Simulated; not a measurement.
# Mg4Li4N4, PBE: a self-consistent calculation at fixed positions

Program: an electronic-structure code (development build), plane waves with its own PAW datasets. The cell matches entry 1526992 of the Crystallography Open Database, at 1.041 times its volume per atom.

## Input

Lengths are in Å, energies in eV and positions fractional. Keys for the starting density, mixing and convergence are left out.

```yaml
crystal:
  lattice:
    - [7.255313, 0.0, 0.0]
    - [0.0, 3.554289, 0.0]
    - [0.0, 0.0, 5.081983]
  atoms:
    - { symbol: Mg, position: [0.1442, 0.25, 0.0203] }
    - { symbol: Mg, position: [0.3558, 0.75, 0.5203] }
    - { symbol: Mg, position: [0.6442, 0.25, 0.4797] }
    - { symbol: Mg, position: [0.8558, 0.75, 0.9797] }
    - { symbol: Li, position: [0.0948, 0.25, 0.5281] }
    - { symbol: Li, position: [0.4052, 0.75, 0.0281] }
    - { symbol: Li, position: [0.5948, 0.25, 0.9719] }
    - { symbol: Li, position: [0.9052, 0.75, 0.4719] }
    - { symbol: "N", position: [0.3792, 0.25, 0.269] }
    - { symbol: "N", position: [0.1208, 0.75, 0.769] }
    - { symbol: "N", position: [0.8792, 0.25, 0.231] }
    - { symbol: "N", position: [0.6208, 0.75, 0.731] }
kpoints:
  mp_grid: { grid: [3, 5, 4], shift: [0.5, 0.5, 0.5] }
magnetization:
  spin_polarized: false
scf:
  occupations: { method: fermi_dirac }
  lower_state_search: "off"
hamiltonian:
  pseudopotentials: { kind: paw }
  xc: pbe
basis:
  ecutwfc: 420
```

## Result

- Free energy: -10057.5243 eV per cell, -838.1270 eV per atom (its zero depends on the PAW datasets)
- Energy extrapolated to zero smearing: -10057.5243 eV per cell
- Valence electrons: 72
- k-points at the start of the run: 12
- Spin: not polarised

Electrons near each atom are the smooth valence density's integral over a sphere (radii in Å: Mg 1.40, Li 1.40, N 1.02). The spheres may overlap, only waves up to 11 Å⁻¹ are summed, and the values aren't ionic charges.

| Atom | Electrons |
|---|---|
| Mg 1 | 9.44 |
| Mg 2 | 9.44 |
| Mg 3 | 9.44 |
| Mg 4 | 9.44 |
| Li 5 | 3.26 |
| Li 6 | 3.26 |
| Li 7 | 3.26 |
| Li 8 | 3.26 |
| N 9 | 4.82 |
| N 10 | 4.82 |
| N 11 | 4.82 |
| N 12 | 4.82 |

Long-wave Fourier components of the smooth valence density, as its integral over the cell times exp(-iG·r), in electrons:

| h k l | d, Å | Re | Im |
|---|---|---|---|
| 1 0 1 | 4.162 | 14.0 | 0.00 |
| 1 0 -1 | 4.162 | 14.0 | 0.00 |
| 2 0 0 | 3.628 | -3.37 | 0.00 |
| 2 0 1 | 2.953 | 11.8 | 0.00 |
| 2 0 -1 | 2.953 | -11.8 | 0.00 |
| 0 1 1 | 2.913 | -16.1 | 0.00 |
| 0 1 -1 | 2.913 | 16.1 | 0.00 |
| 1 1 1 | 2.703 | -16.2 | 0.00 |
| 1 1 -1 | 2.703 | -16.2 | 0.00 |
| 1 -1 1 | 2.703 | 16.2 | 0.00 |
| 1 -1 -1 | 2.703 | 16.2 | 0.00 |
| 0 0 2 | 2.541 | 20.5 | 0.00 |
| 2 1 0 | 2.539 | -20.2 | 0.00 |
| 2 -1 0 | 2.539 | 20.2 | 0.00 |

This state isn't known to be the ground state.
